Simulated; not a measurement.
# SrFe2As2, r2SCAN: a self-consistent calculation at fixed positions

Program: an electronic-structure code (development build), plane waves with its own PAW datasets. The cell is strained, with displaced atoms. It was generated, and needn't be a real material.

## Input

Lengths are in Å, energies in eV and positions fractional. Keys for the starting density, mixing and convergence are left out.

```yaml
crystal:
  lattice:
    - [-2.773856, 2.802337, -0.090559]
    - [0.065565, 2.666801, 5.874184]
    - [2.68115, 2.708609, 0.010984]
  atoms:
    - { symbol: Sr, position: [0.086746, 0.98967, 0.007464] }
    - { symbol: Fe, position: [0.755198, 0.534702, 0.179938] }
    - { symbol: Fe, position: [0.243295, 0.482037, 0.746749] }
    - { symbol: As, position: [0.597126, 0.773457, 0.554473] }
    - { symbol: As, position: [0.341781, 0.245746, 0.328115] }
kpoints:
  mp_grid: { grid: [5, 3, 5], shift: [0.5, 0.0, 0.5] }
magnetization:
  spin_polarized: false
scf:
  occupations: { method: fermi_dirac, width: 0.0443 }
  lower_state_search: "off"
hamiltonian:
  pseudopotentials: { kind: paw }
  xc: r2scan
basis:
  ecutwfc: 500
```

## Result

- Free energy: -22255.4518 eV per cell, -4451.0904 eV per atom (its zero depends on the PAW datasets)
- Energy extrapolated to zero smearing: -22255.4342 eV per cell
- Valence electrons: 72
- k-points at the start of the run: 38
- Spin: not polarised

Electrons near each atom are the smooth valence density's integral over a sphere (radii in Å: Sr 1.40, Fe 1.40, As 1.40). The spheres may overlap, only waves up to 11 Å⁻¹ are summed, and the values aren't ionic charges.

| Atom | Electrons |
|---|---|
| Sr 1 | 8.25 |
| Fe 2 | 15.74 |
| Fe 3 | 15.78 |
| As 4 | 14.41 |
| As 5 | 14.41 |

Long-wave Fourier components of the smooth valence density, as its integral over the cell times exp(-iG·r), in electrons:

| h k l | d, Å | Re | Im |
|---|---|---|---|
| 0 1 0 | 5.909 | -18.6 | 1.89 |
| 1 0 0 | 3.791 | -9.69 | -6.17 |
| 1 1 0 | 3.686 | -17.5 | -4.79 |
| 0 1 1 | 3.633 | -10.8 | -5.01 |
| 0 0 1 | 3.621 | -5.05 | -5.21 |
| 0 2 0 | 2.954 | 6.19 | 0.72 |
| 1 -1 0 | 2.853 | 18.8 | 0.84 |
| 1 1 1 | 2.753 | -1.17 | 3.15 |
| 0 2 1 | 2.747 | 13.1 | 2.95 |
| 0 1 -1 | 2.731 | 6.34 | -1.88 |
| 1 0 -1 | 2.725 | 1.69 | -0.56 |
| 1 2 0 | 2.722 | 22.0 | -1.72 |
| 1 0 1 | 2.523 | 23.5 | 3.21 |
| 1 -1 -1 | 2.510 | 23.0 | -5.40 |

This state isn't known to be the ground state.
